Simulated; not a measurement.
# Ni2O4H2, r2SCAN +U: a self-consistent calculation at fixed positions

Program: an electronic-structure code (development build), plane waves with its own PAW datasets. The cell is a known structure type with other elements put in, at an estimated volume. It was generated, and needn't be a real material.

## Input

Lengths are in Å, energies in eV and positions fractional. Keys for the starting density, mixing and convergence are left out.

```yaml
crystal:
  lattice:
    - [4.54763565, 0.0, 0.0]
    - [0.0, 4.07413258, 0.0]
    - [0.0, 0.0, 2.73226743]
  atoms:
    - { symbol: Ni, position: [0.0, 0.27452, 0.0], spin: 2.0 }
    - { symbol: Ni, position: [0.5, 0.72548, 0.5], spin: 2.0 }
    - { symbol: O, position: [0.342, 0.4985, 0.0] }
    - { symbol: O, position: [0.842, 0.5015, 0.5] }
    - { symbol: O, position: [0.64559, 0.99916, 0.0] }
    - { symbol: O, position: [0.14559, 0.00084, 0.5] }
    - { symbol: H, position: [0.527874, 0.18762, 0.0] }
    - { symbol: H, position: [0.027874, 0.81238, 0.5] }
kpoints:
  mp_grid: { grid: [4, 5, 7], shift: [0.0, 0.5, 0.5] }
magnetization:
  spin_polarized: true
scf:
  occupations: { method: fermi_dirac }
  lower_state_search: "off"
hamiltonian:
  pseudopotentials: { kind: paw }
  xc: r2scan
  hubbard:
    projectors: all-electron-ortho-atomic
    sites: [{ species: Ni, l: d, u_eff: 3.63 }]
basis:
  ecutwfc: 500
```

## Result

- Free energy: -13990.8854 eV per cell, -1748.8607 eV per atom (its zero depends on the PAW datasets)
- Energy extrapolated to zero smearing: -13990.8650 eV per cell
- Valence electrons: 62
- k-points at the start of the run: 36
- Spin: collinear
- Total spin moment of the cell: about 2.0 μB

Electrons near each atom are the smooth valence density's integral over a sphere (radii in Å: Ni 1.38, O 0.95, H 0.66). The spheres may overlap, only waves up to 11 Å⁻¹ are summed, and the values aren't ionic charges. The spin moments are the program's own, from other spheres that don't overlap.

| Atom | Electrons | Spin moment, μB |
|---|---|---|
| Ni 1 | 19.41 | 1.09 |
| Ni 2 | 19.41 | 1.09 |
| O 3 | 5.88 | -0.11 |
| O 4 | 5.88 | -0.11 |
| O 5 | 6.04 | 0.00 |
| O 6 | 6.04 | 0.00 |
| H 7 | 1.20 | 0.00 |
| H 8 | 1.20 | 0.00 |

Long-wave Fourier components of the smooth valence density, as the integral over the cell of the density times exp(-iG·r), in electrons:

| h k l | d, Å | Re | Im |
|---|---|---|---|
| 0 1 0 | 4.074 | -4.11 | 0.00 |
| 1 1 0 | 3.034 | 0.10 | -25.6 |
| 1 -1 0 | 3.034 | -0.10 | 25.6 |
| 1 0 1 | 2.342 | 14.1 | -0.22 |
| 1 0 -1 | 2.342 | 14.1 | -0.22 |
| 2 0 0 | 2.274 | 19.0 | -0.67 |
| 0 1 1 | 2.269 | 0.00 | -23.5 |
| 0 1 -1 | 2.269 | 0.00 | -23.5 |
| 0 2 0 | 2.037 | -8.11 | 0.00 |
| 1 1 1 | 2.030 | -3.94 | 10.3 |
| 1 1 -1 | 2.030 | -3.94 | 10.3 |
| 1 -1 1 | 2.030 | -3.94 | 10.3 |
| 1 -1 -1 | 2.030 | -3.94 | 10.3 |
| 2 1 0 | 1.986 | -2.09 | -11.5 |

This state isn't known to be the ground state.
